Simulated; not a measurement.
# RhTa2, HSE06: a self-consistent calculation at fixed positions

Program: an electronic-structure code (development build), plane waves with its own PAW datasets. The cell is a known structure type with other elements put in, then strained and with its atoms displaced. It was generated, and needn't be a real material.

## Input

Lengths are in Å, energies in eV and positions fractional. Keys for the starting density, mixing and convergence are left out.

```yaml
crystal:
  lattice:
    - [4.335782, -0.019942, -0.115755]
    - [-0.019942, 4.214871, -0.049678]
    - [-0.076255, -0.032726, 2.730309]
  atoms:
    - { symbol: Rh, position: [0.005701, 0.962896, 0.002968] }
    - { symbol: Ta, position: [0.04641, 0.504139, 0.470036] }
    - { symbol: Ta, position: [0.484403, 0.016797, 0.580888] }
kpoints:
  mp_grid: { grid: [3, 3, 5], shift: [0, 0, 0] }
magnetization:
  spin_polarized: false
scf:
  occupations: { method: fermi_dirac, width: 0.0304 }
hamiltonian:
  pseudopotentials: { kind: paw }
  xc: hse06
basis:
  ecutwfc: 420
```

## Result

The hybrid ran on the mesh above. Its free energy and density were then corrected to a 4×4×7 mesh, by adding the change that a PBE run showed between the two meshes.

- Free energy: -26267.7451 eV per cell, -8755.9150 eV per atom (its zero depends on the PAW datasets)
- Valence electrons: 43
- k-points at the start of the run: 23
- Spin: not polarised

Electrons near each atom are the smooth valence density's integral over a sphere (radii in Å: Rh 1.40, Ta 1.40). The spheres may overlap, only waves up to 11 Å⁻¹ are summed, and the values aren't ionic charges.

| Atom | Electrons |
|---|---|
| Rh 1 | 17.37 |
| Ta 2 | 11.69 |
| Ta 3 | 11.56 |

Long-wave Fourier components of the smooth valence density, as its integral over the cell times exp(-iG·r), in electrons:

| h k l | d, Å | Re | Im |
|---|---|---|---|
| 1 0 0 | 4.331 | 13.1 | -4.04 |
| 0 1 0 | 4.214 | 12.9 | 2.37 |
| 1 -1 0 | 3.036 | -2.46 | -2.52 |
| 1 1 0 | 3.005 | -2.22 | 4.21 |
| 0 0 1 | 2.727 | -0.80 | 1.55 |
| 1 0 -1 | 2.367 | 8.06 | 4.68 |
| 0 1 -1 | 2.315 | 8.12 | -0.68 |
| 0 1 1 | 2.264 | 8.46 | 4.90 |
| 1 0 1 | 2.252 | 7.47 | -1.63 |
| 2 0 0 | 2.165 | 14.7 | -2.02 |
| 0 2 0 | 2.107 | 14.0 | 2.18 |
| 1 1 -1 | 2.077 | 13.3 | 1.48 |
| 1 -1 -1 | 2.050 | 12.6 | -0.95 |
| 1 -1 1 | 2.008 | 13.1 | -3.19 |

This state isn't known to be the ground state.
